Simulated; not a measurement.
# Cs2Zn2S8, LDA with spin-orbit coupling: a self-consistent calculation at fixed positions

Program: an electronic-structure code (development build), plane waves with its own PAW datasets. The cell is a known structure type with other elements put in, at an estimated volume. It was generated, and needn't be a real material.

## Input

Lengths are in Å, energies in eV and positions fractional. Keys for the starting density, mixing and convergence are left out.

```yaml
crystal:
  lattice:
    - [5.496378, 0.0, 0.0]
    - [-2.547019, 6.868172, 0.0]
    - [-1.121363, -2.989074, 8.695764]
  atoms:
    - { symbol: Cs, position: [0.37517, 0.64348, 0.25853] }
    - { symbol: Cs, position: [0.62483, 0.35652, 0.74147] }
    - { symbol: Zn, position: [0.2537, 0.0084, 0.0099] }
    - { symbol: Zn, position: [0.7463, 0.9916, 0.9901] }
    - { symbol: S, position: [0.0118, 0.0825, 0.8176] }
    - { symbol: S, position: [0.9882, 0.9175, 0.1824] }
    - { symbol: S, position: [0.6742, 0.2811, 0.1364] }
    - { symbol: S, position: [0.3258, 0.7189, 0.8636] }
    - { symbol: S, position: [0.0858, 0.186, 0.3682] }
    - { symbol: S, position: [0.9142, 0.814, 0.6318] }
    - { symbol: S, position: [0.7403, 0.2422, 0.3517] }
    - { symbol: S, position: [0.2597, 0.7578, 0.6483] }
kpoints:
  mp_grid: { grid: [4, 3, 2], shift: [0.5, 0.0, 0.0] }
magnetization:
  noncollinear: true
  spin_orbit: true
scf:
  occupations: { method: fermi_dirac, width: 0.0664 }
hamiltonian:
  pseudopotentials: { kind: paw_fr }
  xc: lda
basis:
  ecutwfc: 420
```

## Result

- Free energy: -24471.3372 eV per cell, -2039.2781 eV per atom (its zero depends on the PAW datasets)
- Energy extrapolated to zero smearing: -24471.2785 eV per cell
- Valence electrons: 90
- k-points at the start of the run: 12
- Spin: spinor wavefunctions, with every site's spin moment under 0.01 μB

Electrons near each atom are the smooth valence density's integral over a sphere (radii in Å: Cs 1.40, Zn 1.40, S 1.32). The spheres may overlap, only waves up to 11 Å⁻¹ are summed, and the values aren't ionic charges.

| Atom | Electrons |
|---|---|
| Cs 1 | 6.66 |
| Cs 2 | 6.66 |
| Zn 3 | 11.49 |
| Zn 4 | 11.49 |
| S 5 | 5.43 |
| S 6 | 5.43 |
| S 7 | 5.43 |
| S 8 | 5.43 |
| S 9 | 5.48 |
| S 10 | 5.48 |
| S 11 | 5.48 |
| S 12 | 5.48 |

Long-wave Fourier components of the smooth valence density, as its integral over the cell times exp(-iG·r), in electrons:

| h k l | d, Å | Re | Im |
|---|---|---|---|
| 0 0 1 | 8.696 | 19.6 | 0.00 |
| 0 1 0 | 6.495 | 24.4 | 0.00 |
| 0 1 -1 | 6.272 | 28.4 | 0.00 |
| 1 -1 0 | 5.050 | -1.33 | 0.00 |
| 1 0 0 | 5.011 | 3.18 | 0.00 |
| 1 0 -1 | 4.861 | -4.68 | 0.00 |
| 0 1 1 | 4.544 | 13.5 | 0.00 |
| 1 -1 1 | 4.400 | 5.25 | 0.00 |
| 0 0 2 | 4.348 | 0.12 | 0.00 |
| 1 -1 -1 | 4.335 | -5.34 | 0.00 |
| 0 1 -2 | 4.320 | 11.9 | 0.00 |
| 1 0 1 | 3.959 | -2.42 | 0.00 |
| 1 0 -2 | 3.746 | -0.69 | 0.00 |
| 1 1 -1 | 3.562 | 2.81 | 0.00 |

This state isn't known to be the ground state.
